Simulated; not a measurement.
# H4Mg2, r2SCAN: a self-consistent calculation at fixed positions

Program: an electronic-structure code (development build), plane waves with its own PAW datasets. The cell is strained, with displaced atoms. It was generated, and needn't be a real material.

## Input

Lengths are in Å, energies in eV and positions fractional. Keys for the starting density, mixing and convergence are left out.

```yaml
crystal:
  lattice:
    - [4.384098, 0.066065, 0.059318]
    - [0.066065, 4.444565, 0.085537]
    - [0.039668, 0.0572, 3.11957]
  atoms:
    - { symbol: H, position: [0.325799, 0.324895, 0.985268] }
    - { symbol: H, position: [0.165176, 0.827208, 0.506953] }
    - { symbol: H, position: [0.704907, 0.6934, 0.971365] }
    - { symbol: H, position: [0.813455, 0.173717, 0.495507] }
    - { symbol: Mg, position: [0.028783, 0.008466, 0.991155] }
    - { symbol: Mg, position: [0.522391, 0.536977, 0.518849] }
kpoints:
  mp_grid: { grid: [4, 4, 6], shift: [0.5, 0.0, 0.5] }
magnetization:
  spin_polarized: false
scf:
  occupations: { method: fermi_dirac, width: 0.0189 }
  lower_state_search: "off"
hamiltonian:
  pseudopotentials: { kind: paw }
  xc: r2scan
basis:
  ecutwfc: 500
```

## Result

- Free energy: -3917.8752 eV per cell, -652.9792 eV per atom (its zero depends on the PAW datasets)
- Energy extrapolated to zero smearing: -3917.8752 eV per cell
- Valence electrons: 24
- k-points at the start of the run: 48
- Spin: not polarised

Electrons near each atom are the smooth valence density's integral over a sphere (radii in Å: H 0.66, Mg 1.40). The spheres may overlap, only waves up to 11 Å⁻¹ are summed, and the values aren't ionic charges.

| Atom | Electrons |
|---|---|
| H 1 | 0.70 |
| H 2 | 0.73 |
| H 3 | 0.72 |
| H 4 | 0.70 |
| Mg 5 | 9.07 |
| Mg 6 | 9.01 |

Long-wave Fourier components of the smooth valence density, as its integral over the cell times exp(-iG·r), in electrons:

| h k l | d, Å | Re | Im |
|---|---|---|---|
| 0 1 0 | 4.441 | 0.32 | 1.45 |
| 1 0 0 | 4.382 | 0.10 | -0.20 |
| 1 1 0 | 3.166 | 14.3 | -4.03 |
| 0 0 1 | 3.117 | 0.02 | 1.51 |
| 1 -1 0 | 3.074 | 14.8 | -0.38 |
| 0 1 1 | 2.597 | 11.5 | -2.31 |
| 1 0 1 | 2.571 | 11.7 | -2.56 |
| 1 0 -1 | 2.510 | 11.7 | -1.57 |
| 0 1 -1 | 2.508 | 11.8 | -1.34 |
| 1 1 1 | 2.272 | -1.52 | 1.79 |
| 0 2 0 | 2.220 | 10.1 | -3.31 |
| 1 -1 -1 | 2.197 | 1.93 | -2.54 |
| 2 0 0 | 2.191 | 10.1 | -3.82 |
| 1 -1 1 | 2.180 | 1.94 | -0.08 |

This state isn't known to be the ground state.
